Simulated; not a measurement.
# Bi3Ba2, r2SCAN: a self-consistent calculation at fixed positions

Program: an electronic-structure code (development build), plane waves with its own PAW datasets. The cell matches entry 4311686 of the Crystallography Open Database, at 0.990 times its volume per atom.

## Input

Lengths are in Å, energies in eV and positions fractional. Keys for the starting density, mixing and convergence are left out.

```yaml
crystal:
  lattice:
    - [-2.40148, 3.981535, 4.974801]
    - [4.80296, 0.0, 0.0]
    - [2.40148, 3.981535, -4.974801]
  atoms:
    - { symbol: Bi, position: [0.0, 0.0, 0.0] }
    - { symbol: Bi, position: [0.7032, 0.5, 0.7032] }
    - { symbol: Bi, position: [0.2968, 0.5, 0.2968] }
    - { symbol: Ba, position: [0.7245, 0.2245, 0.2755] }
    - { symbol: Ba, position: [0.2755, 0.7755, 0.7245] }
kpoints:
  mp_grid: { grid: [3, 4, 3], shift: [0.5, 0.5, 0.5] }
magnetization:
  spin_polarized: false
scf:
  occupations: { method: fermi_dirac, width: 0.0219 }
  lower_state_search: "off"
hamiltonian:
  pseudopotentials: { kind: paw }
  xc: r2scan
basis:
  ecutwfc: 500
```

## Result

- Free energy: -49166.7586 eV per cell, -9833.3517 eV per atom (its zero depends on the PAW datasets)
- Energy extrapolated to zero smearing: -49166.7571 eV per cell
- Valence electrons: 65
- k-points at the start of the run: 12
- Spin: not polarised

Electrons near each atom are the smooth valence density's integral over a sphere (radii in Å: Bi 1.40, Ba 1.40). The spheres may overlap, only waves up to 11 Å⁻¹ are summed, and the values aren't ionic charges.

| Atom | Electrons |
|---|---|
| Bi 1 | 12.82 |
| Bi 2 | 12.93 |
| Bi 3 | 12.93 |
| Ba 4 | 7.36 |
| Ba 5 | 7.36 |

Long-wave Fourier components of the smooth valence density, as its integral over the cell times exp(-iG·r), in electrons:

| h k l | d, Å | Re | Im |
|---|---|---|---|
| 0 0 1 | 6.217 | 2.96 | 0.00 |
| 1 0 0 | 6.217 | 2.96 | 0.00 |
| 1 0 -1 | 4.975 | 22.7 | 0.00 |
| 0 1 0 | 4.325 | -9.08 | 0.00 |
| 1 -1 -1 | 4.325 | -9.08 | 0.00 |
| 0 1 1 | 4.113 | 5.95 | 0.00 |
| 1 -1 0 | 4.113 | 5.95 | 0.00 |
| 1 0 1 | 3.982 | 3.39 | 0.00 |
| 0 1 -1 | 3.170 | 20.3 | 0.00 |
| 1 1 0 | 3.170 | 20.3 | 0.00 |
| 1 -1 -2 | 3.170 | 20.3 | 0.00 |
| 2 -1 -1 | 3.170 | 20.3 | 0.00 |
| 0 0 2 | 3.108 | -12.4 | 0.00 |
| 2 0 0 | 3.108 | -12.4 | 0.00 |

This state isn't known to be the ground state.
